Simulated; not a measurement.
# Bi2Pd4O8Li2, PBE: a self-consistent calculation at fixed positions

Program: an electronic-structure code (development build), plane waves with its own PAW datasets. The cell is a slab in vacuum. It was generated, and needn't be a real material.

## Input

Lengths are in Å, energies in eV and positions fractional. Keys for the starting density, mixing and convergence are left out.

```yaml
crystal:
  lattice:
    - [8.090648, 0.0, 0.0]
    - [-0.123371, 6.753261, 0.0]
    - [0.0, 0.0, 18.84859512]
  atoms:
    - { symbol: Bi, position: [0.772528, 0.250087, 0.42503215] }
    - { symbol: Bi, position: [0.455834, 0.742425, 0.5205773] }
    - { symbol: Pd, position: [0.107747, 0.025181, 0.46643984] }
    - { symbol: Pd, position: [0.10825, 0.505264, 0.47082733] }
    - { symbol: Pd, position: [0.76219, 0.474933, 0.58580188] }
    - { symbol: Pd, position: [0.757807, 0.955181, 0.57657948] }
    - { symbol: O, position: [0.204086, 0.227894, 0.52303312] }
    - { symbol: O, position: [0.036167, 0.525715, 0.57884916] }
    - { symbol: O, position: [0.517519, 0.244123, 0.41419813] }
    - { symbol: O, position: [0.978786, 0.937649, 0.57408039] }
    - { symbol: O, position: [0.045022, 0.743933, 0.43359487] }
    - { symbol: O, position: [0.492163, 0.957166, 0.5848687] }
    - { symbol: O, position: [0.712803, 0.725492, 0.52058056] }
    - { symbol: O, position: [0.488131, 0.428235, 0.57198135] }
    - { symbol: Li, position: [0.789397, 0.760055, 0.42057689] }
    - { symbol: Li, position: [0.436012, 0.233456, 0.52208361] }
kpoints:
  mp_grid: { grid: [3, 3, 1], shift: [0.5, 0.0, 0.0] }
magnetization:
  spin_polarized: false
scf:
  occupations: { method: fermi_dirac }
hamiltonian:
  pseudopotentials: { kind: paw }
  xc: pbe
basis:
  ecutwfc: 420
```

## Result

- Free energy: -57615.6177 eV per cell, -3600.9761 eV per atom (its zero depends on the PAW datasets)
- Energy extrapolated to zero smearing: -57615.4051 eV per cell
- Valence electrons: 156
- k-points at the start of the run: 5
- Spin: not polarised

Electrons near each atom are the smooth valence density's integral over a sphere (radii in Å: Bi 1.40, Pd 1.40, O 0.95, Li 1.40). The spheres may overlap, only waves up to 11 Å⁻¹ are summed, and the values aren't ionic charges.

| Atom | Electrons |
|---|---|
| Bi 1 | 12.73 |
| Bi 2 | 13.07 |
| Pd 3 | 17.27 |
| Pd 4 | 17.33 |
| Pd 5 | 16.94 |
| Pd 6 | 17.70 |
| O 7 | 5.51 |
| O 8 | 5.32 |
| O 9 | 5.46 |
| O 10 | 5.48 |
| O 11 | 5.63 |
| O 12 | 5.66 |
| O 13 | 5.71 |
| O 14 | 5.50 |
| Li 15 | 2.73 |
| Li 16 | 4.13 |

Long-wave Fourier components of the smooth valence density, as its integral over the cell times exp(-iG·r), in electrons:

| h k l | d, Å | Re | Im |
|---|---|---|---|
| 0 0 1 | 18.849 | -142 | 12.1 |
| 0 0 2 | 9.424 | 106 | -20.0 |
| 1 0 0 | 8.089 | 15.2 | 20.9 |
| 1 0 1 | 7.434 | -26.8 | -22.0 |
| 1 0 -1 | 7.434 | -2.58 | -8.93 |
| 0 1 0 | 6.753 | -1.00 | 1.61 |
| 0 1 1 | 6.357 | -7.89 | -3.89 |
| 0 1 -1 | 6.357 | 9.37 | -1.24 |
| 0 0 3 | 6.283 | -58.3 | 20.8 |
| 1 0 2 | 6.138 | 34.1 | 14.0 |
| 1 0 -2 | 6.138 | -8.04 | -11.3 |
| 0 1 2 | 5.489 | 14.5 | 6.94 |
| 0 1 -2 | 5.489 | -14.8 | 2.95 |
| 1 -1 0 | 5.231 | -0.75 | -0.18 |

This state isn't known to be the ground state.
